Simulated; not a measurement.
# OsHf, HSE06: a self-consistent calculation at fixed positions

Program: an electronic-structure code (development build), plane waves with its own PAW datasets. The cell matches entry 1523505 of the Crystallography Open Database, at 0.983 times its volume per atom.

## Input

Lengths are in Å, energies in eV and positions fractional. Keys for the starting density, mixing and convergence are left out.

```yaml
crystal:
  lattice:
    - [3.220215, 0.0, 0.0]
    - [0.0, 3.220215, 0.0]
    - [0.0, 0.0, 3.220215]
  atoms:
    - { symbol: Os, position: [0.5, 0.5, 0.5] }
    - { symbol: Hf, position: [0.0, 0.0, 0.0] }
kpoints:
  mp_grid: { grid: [4, 4, 4], shift: [0, 0, 0] }
magnetization:
  spin_polarized: false
scf:
  occupations: { method: fermi_dirac, width: 0.0845 }
hamiltonian:
  pseudopotentials: { kind: paw }
  xc: hse06
basis:
  ecutwfc: 420
```

## Result

The hybrid ran on the mesh above. Its free energy and density were then corrected to a 6×6×6 mesh, by adding the change that a PBE run showed between the two meshes.

- Free energy: -27109.1988 eV per cell, -13554.5994 eV per atom (its zero depends on the PAW datasets)
- Valence electrons: 42
- k-points at the start of the run: 10
- Spin: not polarised

Electrons near each atom are the smooth valence density's integral over a sphere (radii in Å: Os 1.40, Hf 1.40). The spheres may overlap, only waves up to 11 Å⁻¹ are summed, and the values aren't ionic charges.

| Atom | Electrons |
|---|---|
| Os 1 | 15.01 |
| Hf 2 | 24.21 |

Long-wave Fourier components of the smooth valence density, as its integral over the cell times exp(-iG·r), in electrons:

| h k l | d, Å | Re | Im |
|---|---|---|---|
| 0 0 1 | 3.220 | 8.42 | 0.00 |
| 0 1 0 | 3.220 | 8.42 | 0.00 |
| 1 0 0 | 3.220 | 8.42 | 0.00 |
| 0 1 1 | 2.277 | 20.2 | 0.00 |
| 0 1 -1 | 2.277 | 20.2 | 0.00 |
| 1 0 1 | 2.277 | 20.2 | 0.00 |
| 1 0 -1 | 2.277 | 20.2 | 0.00 |
| 1 1 0 | 2.277 | 20.2 | 0.00 |
| 1 -1 0 | 2.277 | 20.2 | 0.00 |
| 1 1 1 | 1.859 | 6.77 | 0.00 |
| 1 1 -1 | 1.859 | 6.77 | 0.00 |
| 1 -1 1 | 1.859 | 6.77 | 0.00 |
| 1 -1 -1 | 1.859 | 6.77 | 0.00 |
| 0 0 2 | 1.610 | 11.9 | 0.00 |

This state isn't known to be the ground state.
